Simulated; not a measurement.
# Nb2Cr2F12, a composed functional: a self-consistent calculation at fixed positions

Program: an electronic-structure code (development build), plane waves with its own PAW datasets. The cell is a slab in vacuum. It was generated, and needn't be a real material.

## Input

Lengths are in Å, energies in eV and positions fractional. Keys for the starting density, mixing and convergence are left out.

```yaml
crystal:
  lattice:
    - [5.72145, 0.0, 0.0]
    - [-2.176764, 4.812888, 0.0]
    - [0.0, 0.0, 25.10530009]
  atoms:
    - { symbol: Nb, position: [0.702385, 0.137357, 0.43412388] }
    - { symbol: Nb, position: [0.214783, 0.354287, 0.61662468] }
    - { symbol: Cr, position: [0.441053, 0.508032, 0.33857393] }
    - { symbol: Cr, position: [0.98893, 0.74085, 0.52432485] }
    - { symbol: F, position: [0.828097, 0.42924, 0.47908985] }
    - { symbol: F, position: [0.350134, 0.661641, 0.66121416] }
    - { symbol: F, position: [0.587968, 0.324256, 0.38845604] }
    - { symbol: F, position: [0.106208, 0.553275, 0.57132731] }
    - { symbol: F, position: [0.565784, 0.830156, 0.39018293] }
    - { symbol: F, position: [0.100038, 0.062361, 0.56986494] }
    - { symbol: F, position: [0.829247, 0.95764, 0.47948438] }
    - { symbol: F, position: [0.366378, 0.17009, 0.66142608] }
    - { symbol: F, position: [0.408582, 0.003789, 0.4733809] }
    - { symbol: F, position: [0.908289, 0.195331, 0.65717198] }
    - { symbol: F, position: [0.016756, 0.298438, 0.38677048] }
    - { symbol: F, position: [0.570851, 0.535856, 0.57493138] }
kpoints:
  mp_grid: { grid: [4, 4, 1], shift: [0.0, 0.5, 0.0] }
magnetization:
  spin_polarized: false
scf:
  occupations: { method: fermi_dirac, width: 0.0456 }
  lower_state_search: "off"
hamiltonian:
  pseudopotentials: { kind: paw }
  xc:
    exchange: { pbe: { weight: 1.0, kappa: 1.132, mu: 0.1775 } }
    correlation: pbesol
efield:
  axis: 3
  dipole_correction: true
basis:
  ecutwfc: 420
```

## Result

- Free energy: -25489.8432 eV per cell, -1593.1152 eV per atom (its zero depends on the PAW datasets)
- Energy extrapolated to zero smearing: -25489.7339 eV per cell
- Valence electrons: 138
- k-points at the start of the run: 8
- Spin: not polarised

Electrons near each atom are the smooth valence density's integral over a sphere (radii in Å: Nb 1.40, Cr 1.40, F 0.96). The spheres may overlap, only waves up to 11 Å⁻¹ are summed, and the values aren't ionic charges.

| Atom | Electrons |
|---|---|
| Nb 1 | 13.29 |
| Nb 2 | 12.57 |
| Cr 3 | 13.01 |
| Cr 4 | 13.76 |
| F 5 | 6.87 |
| F 6 | 6.71 |
| F 7 | 6.85 |
| F 8 | 6.88 |
| F 9 | 6.81 |
| F 10 | 6.85 |
| F 11 | 6.83 |
| F 12 | 6.68 |
| F 13 | 6.79 |
| F 14 | 6.68 |
| F 15 | 6.70 |
| F 16 | 6.67 |

Long-wave Fourier components of the smooth valence density, as its integral over the cell times exp(-iG·r), in electrons:

| h k l | d, Å | Re | Im |
|---|---|---|---|
| 0 0 1 | 25.105 | -109 | 4.20 |
| 0 0 2 | 12.553 | 43.7 | -3.92 |
| 0 0 3 | 8.368 | 12.2 | -0.80 |
| 0 0 4 | 6.276 | -28.3 | 4.94 |
| 1 0 0 | 5.213 | -2.74 | -1.78 |
| 1 0 1 | 5.104 | 14.1 | 12.1 |
| 1 0 -1 | 5.104 | -22.5 | -20.3 |
| 0 0 5 | 5.021 | 10.4 | -3.47 |
| 1 0 2 | 4.814 | -9.92 | -7.00 |
| 1 0 -2 | 4.814 | 46.2 | 39.0 |
| 0 1 0 | 4.813 | -11.3 | -15.1 |
| 0 1 1 | 4.727 | 5.75 | 10.8 |
| 0 1 -1 | 4.727 | 3.44 | 6.57 |
| 1 -1 0 | 4.607 | 4.30 | 12.8 |

This state isn't known to be the ground state.
